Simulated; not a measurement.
# V4F10, a composed functional: a self-consistent calculation at fixed positions

Program: an electronic-structure code (development build), plane waves with its own PAW datasets. The cell is a known structure type with other elements put in, at an estimated volume. It was generated, and needn't be a real material.

## Input

Lengths are in Å, energies in eV and positions fractional. Keys for the starting density, mixing and convergence are left out.

```yaml
crystal:
  lattice:
    - [12.49657331, 0.0, 0.0]
    - [0.0, 4.7446711, 0.0]
    - [0.0, 0.0, 3.86566728]
  atoms:
    - { symbol: V, position: [0.1487, 0.3913, 0.0] }
    - { symbol: V, position: [0.3513, 0.6087, 0.5] }
    - { symbol: V, position: [0.8513, 0.3913, 0.0] }
    - { symbol: V, position: [0.6487, 0.6087, 0.5] }
    - { symbol: F, position: [0.1457, 0.0303, 0.0295] }
    - { symbol: F, position: [0.3543, 0.9697, 0.5295] }
    - { symbol: F, position: [0.8543, 0.0303, 0.0295] }
    - { symbol: F, position: [0.6457, 0.9697, 0.5295] }
    - { symbol: F, position: [0.3191, 0.5027, 0.0049] }
    - { symbol: F, position: [0.1809, 0.4973, 0.5049] }
    - { symbol: F, position: [0.6809, 0.5027, 0.0049] }
    - { symbol: F, position: [0.8191, 0.4973, 0.5049] }
    - { symbol: F, position: [0.0, 0.4995, 0.0025] }
    - { symbol: F, position: [0.5, 0.5005, 0.5025] }
kpoints:
  mp_grid: { grid: [2, 4, 5], shift: [0.5, 0.0, 0.5] }
magnetization:
  spin_polarized: false
scf:
  occupations: { method: fermi_dirac }
  lower_state_search: "off"
hamiltonian:
  pseudopotentials: { kind: paw }
  xc: { exchange: pbe, correlation: pbe }
basis:
  ecutwfc: 420
```

## Result

- Free energy: -19735.2798 eV per cell, -1409.6628 eV per atom (its zero depends on the PAW datasets)
- Energy extrapolated to zero smearing: -19734.7808 eV per cell
- Valence electrons: 122
- k-points at the start of the run: 9
- Spin: not polarised

Electrons near each atom are the smooth valence density's integral over a sphere (radii in Å: V 1.40, F 0.96). The spheres may overlap, only waves up to 11 Å⁻¹ are summed, and the values aren't ionic charges.

| Atom | Electrons |
|---|---|
| V 1 | 12.93 |
| V 2 | 12.93 |
| V 3 | 12.93 |
| V 4 | 12.93 |
| F 5 | 6.74 |
| F 6 | 6.74 |
| F 7 | 6.74 |
| F 8 | 6.74 |
| F 9 | 6.73 |
| F 10 | 6.73 |
| F 11 | 6.73 |
| F 12 | 6.73 |
| F 13 | 6.74 |
| F 14 | 6.74 |

Long-wave Fourier components of the smooth valence density, as its integral over the cell times exp(-iG·r), in electrons:

| h k l | d, Å | Re | Im |
|---|---|---|---|
| 2 0 0 | 6.248 | -23.9 | 0.00 |
| 0 1 0 | 4.745 | -45.3 | 0.00 |
| 1 1 0 | 4.436 | 0.00 | -18.4 |
| 1 -1 0 | 4.436 | 0.00 | 18.4 |
| 2 1 0 | 3.779 | 5.96 | 0.00 |
| 2 -1 0 | 3.779 | 5.96 | 0.00 |
| 1 0 1 | 3.693 | 38.5 | -2.59 |
| 1 0 -1 | 3.693 | 38.5 | 2.59 |
| 3 1 0 | 3.130 | 0.00 | 24.8 |
| 3 -1 0 | 3.130 | 0.00 | -24.8 |
| 4 0 0 | 3.124 | -39.9 | 0.00 |
| 0 1 1 | 2.997 | -0.74 | -25.0 |
| 0 1 -1 | 2.997 | 0.74 | -25.0 |
| 1 1 1 | 2.914 | -4.04 | -2.48 |

This state isn't known to be the ground state.
